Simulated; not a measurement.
# Sc4Sn8, PBE: a self-consistent calculation at fixed positions

Program: an electronic-structure code (development build), plane waves with its own PAW datasets. The cell is a crystal's, with a point defect. It was generated, and needn't be a real material.

## Input

Lengths are in Å, energies in eV and positions fractional. Keys for the starting density, mixing and convergence are left out.

```yaml
crystal:
  lattice:
    - [-0.003529, 4.200389, -0.003535]
    - [4.216453, -0.003529, -0.001861]
    - [2.113285, 2.111391, -15.438886]
  atoms:
    - { symbol: Sc, position: [0.413798, 0.215935, 0.594537] }
    - { symbol: Sc, position: [0.221493, 0.440964, 0.087422] }
    - { symbol: Sc, position: [0.527529, 0.787289, 0.400794] }
    - { symbol: Sn, position: [0.767994, 0.558457, 0.897065] }
    - { symbol: Sc, position: [0.316752, 0.998096, 0.93938] }
    - { symbol: Sn, position: [0.030833, 0.306171, 0.426036] }
    - { symbol: Sn, position: [0.76126, 0.964123, 0.062348] }
    - { symbol: Sn, position: [0.057879, 0.765817, 0.566126] }
    - { symbol: Sn, position: [0.571238, 0.361154, 0.252262] }
    - { symbol: Sn, position: [0.38991, 0.608016, 0.751554] }
    - { symbol: Sn, position: [0.86403, 0.160324, 0.745352] }
    - { symbol: Sn, position: [0.138586, 0.813919, 0.244823] }
kpoints:
  mp_grid: { grid: [4, 4, 2], shift: [0.5, 0.0, 0.0] }
magnetization:
  spin_polarized: false
scf:
  occupations: { method: fermi_dirac }
  lower_state_search: "off"
hamiltonian:
  pseudopotentials: { kind: paw }
  xc: pbe
basis:
  ecutwfc: 420
```

## Result

- Free energy: -56739.2430 eV per cell, -4728.2702 eV per atom (its zero depends on the PAW datasets)
- Energy extrapolated to zero smearing: -56739.1230 eV per cell
- Valence electrons: 156
- k-points at the start of the run: 16
- Spin: not polarised

Electrons near each atom are the smooth valence density's integral over a sphere (radii in Å: Sc 1.40, Sn 1.40). The spheres may overlap, only waves up to 11 Å⁻¹ are summed, and the values aren't ionic charges.

| Atom | Electrons |
|---|---|
| Sc 1 | 9.65 |
| Sc 2 | 9.55 |
| Sc 3 | 9.56 |
| Sn 4 | 12.37 |
| Sc 5 | 9.66 |
| Sn 6 | 12.36 |
| Sn 7 | 12.43 |
| Sn 8 | 12.45 |
| Sn 9 | 12.36 |
| Sn 10 | 12.36 |
| Sn 11 | 12.35 |
| Sn 12 | 12.37 |

Long-wave Fourier components of the smooth valence density, as the integral over the cell of the density times exp(-iG·r), in electrons:

| h k l | d, Å | Re | Im |
|---|---|---|---|
| 0 0 1 | 15.436 | 0.31 | 0.52 |
| 0 0 2 | 7.718 | -3.43 | 1.26 |
| 0 0 3 | 5.145 | 2.25 | -0.90 |
| 0 1 1 | 4.178 | 3.34 | 2.03 |
| 0 1 0 | 4.177 | -3.09 | 3.17 |
| 1 0 1 | 4.163 | -10.5 | 11.1 |
| 1 0 0 | 4.161 | 1.28 | -5.25 |
| 0 1 2 | 3.903 | 7.85 | -5.66 |
| 0 1 -1 | 3.900 | 0.69 | 3.63 |
| 1 0 2 | 3.891 | -0.42 | -5.41 |
| 1 0 -1 | 3.887 | -1.37 | 10.5 |
| 0 0 4 | 3.859 | 11.5 | -2.79 |
| 0 1 3 | 3.483 | 0.15 | -2.37 |
| 0 1 -2 | 3.481 | 13.7 | 10.2 |

This state isn't known to be the ground state.
